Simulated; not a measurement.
# Br4Cr2, PBEsol: a self-consistent calculation at fixed positions

Program: an electronic-structure code (development build), plane waves with its own PAW datasets. The cell is a known structure type with other elements put in, then strained and with its atoms displaced. It was generated, and needn't be a real material.

## Input

Lengths are in Å, energies in eV and positions fractional. Keys for the starting density, mixing and convergence are left out.

```yaml
crystal:
  lattice:
    - [-0.073475, -0.026502, 5.595853]
    - [5.698524, 0.012688, -0.073819]
    - [2.897852, 5.299624, -2.85971]
  atoms:
    - { symbol: Br, position: [0.115992, 0.096692, 0.210726] }
    - { symbol: Br, position: [0.891136, 0.871972, 0.780983] }
    - { symbol: Br, position: [0.402272, 0.32412, 0.777328] }
    - { symbol: Br, position: [0.604199, 0.677835, 0.242224] }
    - { symbol: Cr, position: [0.277522, 0.007713, 0.987464] }
    - { symbol: Cr, position: [0.746179, 0.993259, 0.990022] }
kpoints:
  mp_grid: { grid: [4, 4, 4], shift: [0.0, 0.5, 0.5] }
magnetization:
  spin_polarized: false
scf:
  occupations: { method: fermi_dirac, width: 0.063 }
  lower_state_search: "off"
hamiltonian:
  pseudopotentials: { kind: paw }
  xc: pbesol
basis:
  ecutwfc: 420
```

## Result

- Free energy: -17643.6107 eV per cell, -2940.6018 eV per atom (its zero depends on the PAW datasets)
- Energy extrapolated to zero smearing: -17643.5416 eV per cell
- Valence electrons: 56
- k-points at the start of the run: 32
- Spin: not polarised

Electrons near each atom are the smooth valence density's integral over a sphere (radii in Å: Br 1.40, Cr 1.40). The spheres may overlap, only waves up to 11 Å⁻¹ are summed, and the values aren't ionic charges.

| Atom | Electrons |
|---|---|
| Br 1 | 6.33 |
| Br 2 | 6.28 |
| Br 3 | 6.55 |
| Br 4 | 6.43 |
| Cr 5 | 14.42 |
| Cr 6 | 14.22 |

Long-wave Fourier components of the smooth valence density, as its integral over the cell times exp(-iG·r), in electrons:

| h k l | d, Å | Re | Im |
|---|---|---|---|
| 0 0 1 | 5.280 | 27.6 | 1.68 |
| 0 1 1 | 5.023 | 27.5 | 0.47 |
| 0 1 0 | 5.005 | 27.0 | 0.72 |
| 1 0 -1 | 4.963 | -1.28 | -0.33 |
| 1 0 0 | 4.924 | -2.77 | 0.18 |
| 1 -1 -1 | 4.045 | -2.57 | -0.21 |
| 1 1 0 | 3.941 | -3.30 | 0.36 |
| 1 -1 -2 | 3.226 | -13.2 | 0.65 |
| 1 -1 0 | 3.196 | 10.7 | -0.77 |
| 1 1 -1 | 3.163 | 9.13 | 0.93 |
| 1 1 1 | 3.152 | -14.5 | -0.04 |
| 0 1 2 | 3.000 | 16.8 | 1.31 |
| 1 0 -2 | 2.992 | -0.76 | 0.99 |
| 0 1 -1 | 2.989 | 17.8 | -1.37 |

This state isn't known to be the ground state.
